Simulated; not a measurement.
# W2P2S2, BLYP: a self-consistent calculation at fixed positions

Program: an electronic-structure code (development build), plane waves with its own PAW datasets. The cell is a known structure type with other elements put in, at an estimated volume. It was generated, and needn't be a real material.

## Input

Lengths are in Å, energies in eV and positions fractional. Keys for the starting density, mixing and convergence are left out.

```yaml
crystal:
  lattice:
    - [4.681052, 0.0, 0.0]
    - [0.0, 5.6261, 0.0]
    - [-0.011961, 0.0, 3.425654]
  atoms:
    - { symbol: W, position: [0.24824, 0.0, 0.2448] }
    - { symbol: W, position: [0.75176, 0.5, 0.7552] }
    - { symbol: P, position: [0.04766, 0.37149, 0.25547] }
    - { symbol: P, position: [0.95234, 0.87149, 0.74453] }
    - { symbol: S, position: [0.44104, 0.62236, 0.24239] }
    - { symbol: S, position: [0.55896, 0.12236, 0.75761] }
kpoints:
  mp_grid: { grid: [4, 3, 5], shift: [0.5, 0.0, 0.0] }
magnetization:
  spin_polarized: false
scf:
  occupations: { method: gaussian, width: 0.0686 }
  lower_state_search: "off"
hamiltonian:
  pseudopotentials: { kind: paw }
  xc: blyp
basis:
  ecutwfc: 420
```

## Result

- Free energy: -24148.6492 eV per cell, -4024.7749 eV per atom (its zero depends on the PAW datasets)
- Energy extrapolated to zero smearing: -24148.6431 eV per cell
- Valence electrons: 50
- k-points at the start of the run: 20
- Spin: not polarised

Electrons near each atom are the smooth valence density's integral over a sphere (radii in Å: W 1.40, P 1.39, S 1.32). The spheres may overlap, only waves up to 11 Å⁻¹ are summed, and the values aren't ionic charges.

| Atom | Electrons |
|---|---|
| W 1 | 13.08 |
| W 2 | 13.08 |
| P 3 | 5.28 |
| P 4 | 5.28 |
| S 5 | 5.86 |
| S 6 | 5.86 |

Long-wave Fourier components of the smooth valence density, as its integral over the cell times exp(-iG·r), in electrons:

| h k l | d, Å | Re | Im |
|---|---|---|---|
| 1 0 0 | 4.681 | -1.26 | 0.00 |
| 1 1 0 | 3.598 | 0.60 | -14.9 |
| 1 -1 0 | 3.598 | -0.60 | -14.9 |
| 0 0 1 | 3.426 | 0.71 | 0.00 |
| 0 1 1 | 2.926 | 1.00 | -8.48 |
| 0 1 -1 | 2.926 | -1.00 | 8.48 |
| 0 2 0 | 2.813 | 13.5 | -1.54 |
| 1 0 -1 | 2.769 | 15.6 | 0.00 |
| 1 0 1 | 2.760 | -16.2 | 0.00 |
| 1 1 -1 | 2.485 | 3.93 | 0.77 |
| 1 -1 -1 | 2.485 | -3.93 | 0.77 |
| 1 1 1 | 2.478 | -3.80 | -1.47 |
| 1 -1 1 | 2.478 | 3.80 | -1.47 |
| 1 2 0 | 2.411 | -0.04 | 4.99 |

This state isn't known to be the ground state.
